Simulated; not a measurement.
# SrAs4Rh6, a composed functional: a self-consistent calculation at fixed positions

Program: an electronic-structure code (development build), plane waves with its own PAW datasets. The cell matches entry 1522256 of the Crystallography Open Database, at 0.982 times its volume per atom.

## Input

Lengths are in Å, energies in eV and positions fractional. Keys for the starting density, mixing and convergence are left out.

```yaml
crystal:
  lattice:
    - [7.170323, 0.0, 0.0]
    - [-3.585161, 6.209684, 0.0]
    - [0.0, 0.0, 3.799854]
  atoms:
    - { symbol: Sr, position: [0.0, 0.0, 0.0] }
    - { symbol: As, position: [0.8095, 0.1905, 0.5] }
    - { symbol: As, position: [0.381, 0.1905, 0.5] }
    - { symbol: As, position: [0.8095, 0.619, 0.5] }
    - { symbol: Rh, position: [0.5347, 0.4653, 0.0] }
    - { symbol: Rh, position: [0.9306, 0.4653, 0.0] }
    - { symbol: Rh, position: [0.5347, 0.0694, 0.0] }
    - { symbol: As, position: [0.3333, 0.6667, 0.0] }
    - { symbol: Rh, position: [0.2022, 0.7978, 0.5] }
    - { symbol: Rh, position: [0.5956, 0.7978, 0.5] }
    - { symbol: Rh, position: [0.2022, 0.4044, 0.5] }
kpoints:
  mp_grid: { grid: [3, 3, 5], shift: [0.0, 0.0, 0.0] }
magnetization:
  spin_polarized: false
scf:
  occupations: { method: fermi_dirac }
  lower_state_search: "off"
hamiltonian:
  pseudopotentials: { kind: paw }
  xc: { exchange: rpbe, correlation: pbe }
basis:
  ecutwfc: 420
```

## Result

- Free energy: -61467.3311 eV per cell, -5587.9392 eV per atom (its zero depends on the PAW datasets)
- Energy extrapolated to zero smearing: -61467.2424 eV per cell
- Valence electrons: 172
- k-points at the start of the run: 12
- Spin: not polarised

Electrons near each atom are the smooth valence density's integral over a sphere (radii in Å: Sr 1.40, As 1.40, Rh 1.40). The spheres may overlap, only waves up to 11 Å⁻¹ are summed, and the values aren't ionic charges.

| Atom | Electrons |
|---|---|
| Sr 1 | 8.26 |
| As 2 | 14.48 |
| As 3 | 14.48 |
| As 4 | 14.48 |
| Rh 5 | 16.47 |
| Rh 6 | 16.47 |
| Rh 7 | 16.47 |
| As 8 | 14.74 |
| Rh 9 | 16.55 |
| Rh 10 | 16.55 |
| Rh 11 | 16.55 |

Long-wave Fourier components of the smooth valence density, as its integral over the cell times exp(-iG·r), in electrons:

| h k l | d, Å | Re | Im |
|---|---|---|---|
| 0 1 0 | 6.210 | -18.0 | 3.17 |
| 1 0 0 | 6.210 | -18.0 | -3.17 |
| 1 -1 0 | 6.210 | -18.0 | 3.17 |
| 0 0 1 | 3.800 | -17.0 | 0.00 |
| 1 1 0 | 3.585 | -6.32 | 0.00 |
| 1 -2 0 | 3.585 | -6.32 | 0.01 |
| 2 -1 0 | 3.585 | -6.32 | 0.01 |
| 0 1 1 | 3.241 | -9.49 | -3.58 |
| 0 1 -1 | 3.241 | -9.49 | -3.58 |
| 1 0 1 | 3.241 | -9.49 | 3.58 |
| 1 0 -1 | 3.241 | -9.49 | 3.58 |
| 1 -1 1 | 3.241 | -9.50 | -3.58 |
| 1 -1 -1 | 3.241 | -9.50 | -3.58 |
| 0 2 0 | 3.105 | -1.72 | -9.28 |

This state isn't known to be the ground state.
